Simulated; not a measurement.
# O8B4S2La2, r2SCAN: a self-consistent calculation at fixed positions

Program: an electronic-structure code (development build), plane waves with its own PAW datasets. The cell is a known structure type with other elements put in, at an estimated volume, with no exact symmetry. It was generated, and needn't be a real material.

## Input

Lengths are in Å, energies in eV and positions fractional. Keys for the starting density, mixing and convergence are left out.

```yaml
crystal:
  lattice:
    - [4.25846952, 0.06544608, 0.0066221]
    - [2.14275169, 6.33979469, -0.00978018]
    - [0.14002824, 1.13727128, 8.13078504]
  atoms:
    - { symbol: O, position: [0.53962, 0.637131, 0.189303] }
    - { symbol: O, position: [0.506853, 0.362821, 0.814102] }
    - { symbol: B, position: [0.440015, 0.428219, 0.162828] }
    - { symbol: B, position: [0.492296, 0.591184, 0.797245] }
    - { symbol: O, position: [0.65262, 0.225863, 0.213484] }
    - { symbol: O, position: [0.3638, 0.777925, 0.80074] }
    - { symbol: B, position: [0.848893, 0.641344, 0.154393] }
    - { symbol: B, position: [0.171993, 0.359089, 0.853051] }
    - { symbol: O, position: [0.113838, 0.464094, 0.167926] }
    - { symbol: O, position: [0.875747, 0.539931, 0.804064] }
    - { symbol: O, position: [0.835999, 0.872238, 0.086332] }
    - { symbol: O, position: [0.16947, 0.157479, 0.922989] }
    - { symbol: S, position: [0.86553, 0.806537, 0.460125] }
    - { symbol: S, position: [0.108443, 0.190474, 0.538901] }
    - { symbol: La, position: [0.22059, 0.023625, 0.230513] }
    - { symbol: La, position: [0.782009, 0.986293, 0.75571] }
kpoints:
  mp_grid: { grid: [5, 3, 3], shift: [0.0, 0.5, 0.5] }
magnetization:
  spin_polarized: false
scf:
  occupations: { method: fermi_dirac }
  lower_state_search: "off"
hamiltonian:
  pseudopotentials: { kind: paw }
  xc: r2scan
basis:
  ecutwfc: 500
```

## Result

- Free energy: -19531.8359 eV per cell, -1220.7397 eV per atom (its zero depends on the PAW datasets)
- Energy extrapolated to zero smearing: -19531.7328 eV per cell
- Valence electrons: 94
- k-points at the start of the run: 23
- Spin: not polarised

Electrons near each atom are the smooth valence density's integral over a sphere (radii in Å: O 0.95, B 1.15, S 1.32, La 1.40). The spheres may overlap, only waves up to 11 Å⁻¹ are summed, and the values aren't ionic charges.

| Atom | Electrons |
|---|---|
| O 1 | 5.95 |
| O 2 | 5.93 |
| B 3 | 4.76 |
| B 4 | 5.24 |
| O 5 | 5.89 |
| O 6 | 6.07 |
| B 7 | 5.02 |
| B 8 | 4.65 |
| O 9 | 6.15 |
| O 10 | 5.91 |
| O 11 | 5.72 |
| O 12 | 5.84 |
| S 13 | 5.13 |
| S 14 | 5.17 |
| La 15 | 8.13 |
| La 16 | 8.12 |

Long-wave Fourier components of the smooth valence density, as its integral over the cell times exp(-iG·r), in electrons:

| h k l | d, Å | Re | Im |
|---|---|---|---|
| 0 0 1 | 8.133 | 18.6 | 0.16 |
| 0 1 0 | 6.247 | 3.82 | -0.80 |
| 0 1 1 | 5.316 | -5.46 | -1.56 |
| 0 1 -1 | 4.657 | -5.29 | 0.05 |
| 0 0 2 | 4.066 | -25.6 | -2.00 |
| 1 1 0 | 4.048 | -2.72 | -0.85 |
| 1 0 0 | 4.012 | 2.62 | 1.69 |
| 1 1 1 | 3.717 | -0.15 | 0.90 |
| 0 1 2 | 3.642 | 9.91 | -1.05 |
| 1 0 -1 | 3.636 | -2.03 | -0.91 |
| 1 0 1 | 3.561 | -3.44 | -2.16 |
| 1 1 -1 | 3.538 | -2.33 | -0.72 |
| 0 1 -2 | 3.214 | 3.91 | -0.74 |
| 0 2 0 | 3.124 | 0.64 | -0.39 |

This state isn't known to be the ground state.
